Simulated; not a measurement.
# F4I2Bi2Ba2, a composed functional: a self-consistent calculation at fixed positions

Program: an electronic-structure code (development build), plane waves with its own PAW datasets. The cell is a known structure type with other elements put in, at an estimated volume. It was generated, and needn't be a real material.

## Input

Lengths are in Å, energies in eV and positions fractional. Keys for the starting density, mixing and convergence are left out.

```yaml
crystal:
  lattice:
    - [6.181631, 0.0, 0.0]
    - [3.090816, -7.164692, 0.0]
    - [0.0, 0.0, -5.94864]
  atoms:
    - { symbol: F, position: [0.251, 0.0, 0.0] }
    - { symbol: F, position: [0.749, 0.0, 0.5] }
    - { symbol: F, position: [0.749, 0.0, 0.0] }
    - { symbol: F, position: [0.251, 0.0, 0.5] }
    - { symbol: I, position: [0.748, 0.504, 0.75] }
    - { symbol: I, position: [0.252, 0.496, 0.25] }
    - { symbol: Bi, position: [0.0689, 0.8622, 0.75] }
    - { symbol: Bi, position: [0.9311, 0.1378, 0.25] }
    - { symbol: Ba, position: [0.3971, 0.2058, 0.75] }
    - { symbol: Ba, position: [0.6029, 0.7942, 0.25] }
kpoints:
  mp_grid: { grid: [3, 3, 3], shift: [0.0, 0.5, 0.5] }
magnetization:
  spin_polarized: false
scf:
  occupations: { method: fermi_dirac }
  lower_state_search: "off"
hamiltonian:
  pseudopotentials: { kind: paw }
  xc: { exchange: pbe, correlation: lda }
basis:
  ecutwfc: 420
```

## Result

- Free energy: -55442.2005 eV per cell, -5544.2200 eV per atom (its zero depends on the PAW datasets)
- Energy extrapolated to zero smearing: -55442.1036 eV per cell
- Valence electrons: 112
- k-points at the start of the run: 8
- Spin: not polarised

Electrons near each atom are the smooth valence density's integral over a sphere (radii in Å: F 0.96, I 1.40, Bi 1.40, Ba 1.40). The spheres may overlap, only waves up to 11 Å⁻¹ are summed, and the values aren't ionic charges.

| Atom | Electrons |
|---|---|
| F 1 | 6.75 |
| F 2 | 6.75 |
| F 3 | 6.75 |
| F 4 | 6.75 |
| I 5 | 15.16 |
| I 6 | 15.16 |
| Bi 7 | 12.73 |
| Bi 8 | 12.73 |
| Ba 9 | 7.37 |
| Ba 10 | 7.37 |

Long-wave Fourier components of the smooth valence density, as its integral over the cell times exp(-iG·r), in electrons:

| h k l | d, Å | Re | Im |
|---|---|---|---|
| 0 1 0 | 7.165 | 17.4 | 0.00 |
| 1 0 0 | 5.676 | 10.4 | 0.00 |
| 1 1 0 | 5.676 | 10.4 | 0.00 |
| 0 1 1 | 4.577 | -5.94 | 0.00 |
| 0 1 -1 | 4.577 | 5.94 | 0.00 |
| 1 0 1 | 4.106 | -10.3 | 0.00 |
| 1 0 -1 | 4.106 | 10.3 | 0.00 |
| 1 1 1 | 4.106 | 10.3 | 0.00 |
| 1 1 -1 | 4.106 | -10.3 | 0.00 |
| 1 2 0 | 3.780 | 9.35 | 0.00 |
| 1 -1 0 | 3.780 | 9.35 | 0.00 |
| 0 2 0 | 3.582 | 36.5 | 0.00 |
| 1 2 1 | 3.190 | -44.6 | 0.00 |
| 1 2 -1 | 3.190 | 44.6 | 0.00 |

This state isn't known to be the ground state.
